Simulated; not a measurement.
# Cu2Se2Fe2O2, PBE: a self-consistent calculation at fixed positions

Program: an electronic-structure code (development build), plane waves with its own PAW datasets. The cell is a known structure type with other elements put in, then strained and with its atoms displaced. It was generated, and needn't be a real material.

## Input

Lengths are in Å, energies in eV and positions fractional. Keys for the starting density, mixing and convergence are left out.

```yaml
crystal:
  lattice:
    - [3.844475, -0.015143, -0.003274]
    - [-0.015143, 3.882712, -0.029067]
    - [-0.007405, -0.065749, 8.627495]
  atoms:
    - { symbol: Cu, position: [0.723946, 0.222245, 0.483354] }
    - { symbol: Cu, position: [0.19873, 0.733589, 0.496392] }
    - { symbol: Se, position: [0.241704, 0.263863, 0.339381] }
    - { symbol: Se, position: [0.756367, 0.783102, 0.652657] }
    - { symbol: Fe, position: [0.281885, 0.759401, 0.004188] }
    - { symbol: Fe, position: [0.721596, 0.251809, 0.005074] }
    - { symbol: O, position: [0.254617, 0.226516, 0.921538] }
    - { symbol: O, position: [0.764767, 0.766387, 0.07766] }
kpoints:
  mp_grid: { grid: [5, 5, 2], shift: [0.0, 0.5, 0.0] }
magnetization:
  spin_polarized: false
scf:
  occupations: { method: fermi_dirac }
  lower_state_search: "off"
hamiltonian:
  pseudopotentials: { kind: paw }
  xc: pbe
basis:
  ecutwfc: 420
```

## Result

- Free energy: -34279.8763 eV per cell, -4284.9845 eV per atom (its zero depends on the PAW datasets)
- Energy extrapolated to zero smearing: -34279.6644 eV per cell
- Valence electrons: 114
- k-points at the start of the run: 26
- Spin: not polarised

Electrons near each atom are the smooth valence density's integral over a sphere (radii in Å: Cu 1.40, Se 1.40, Fe 1.40, O 0.95). The spheres may overlap, only waves up to 11 Å⁻¹ are summed, and the values aren't ionic charges.

| Atom | Electrons |
|---|---|
| Cu 1 | 18.95 |
| Cu 2 | 18.97 |
| Se 3 | 15.23 |
| Se 4 | 15.20 |
| Fe 5 | 15.76 |
| Fe 6 | 15.71 |
| O 7 | 5.56 |
| O 8 | 5.59 |

Long-wave Fourier components of the smooth valence density, as its integral over the cell times exp(-iG·r), in electrons:

| h k l | d, Å | Re | Im |
|---|---|---|---|
| 0 0 1 | 8.627 | -12.6 | -3.59 |
| 0 0 2 | 4.313 | 54.6 | 2.14 |
| 0 1 0 | 3.882 | 4.50 | -0.06 |
| 1 0 0 | 3.844 | -0.93 | 0.65 |
| 0 1 -1 | 3.561 | 16.2 | -3.32 |
| 0 1 1 | 3.520 | -16.6 | 2.13 |
| 1 0 -1 | 3.514 | 6.47 | -0.84 |
| 1 0 1 | 3.509 | -21.3 | -1.09 |
| 0 1 -2 | 2.908 | -26.9 | 3.85 |
| 0 0 3 | 2.876 | 15.7 | -5.73 |
| 1 0 -2 | 2.873 | -26.5 | 1.67 |
| 1 0 2 | 2.867 | 22.1 | 0.93 |
| 0 1 2 | 2.864 | 30.1 | -0.80 |
| 1 -1 0 | 2.743 | -20.4 | -0.97 |

This state isn't known to be the ground state.
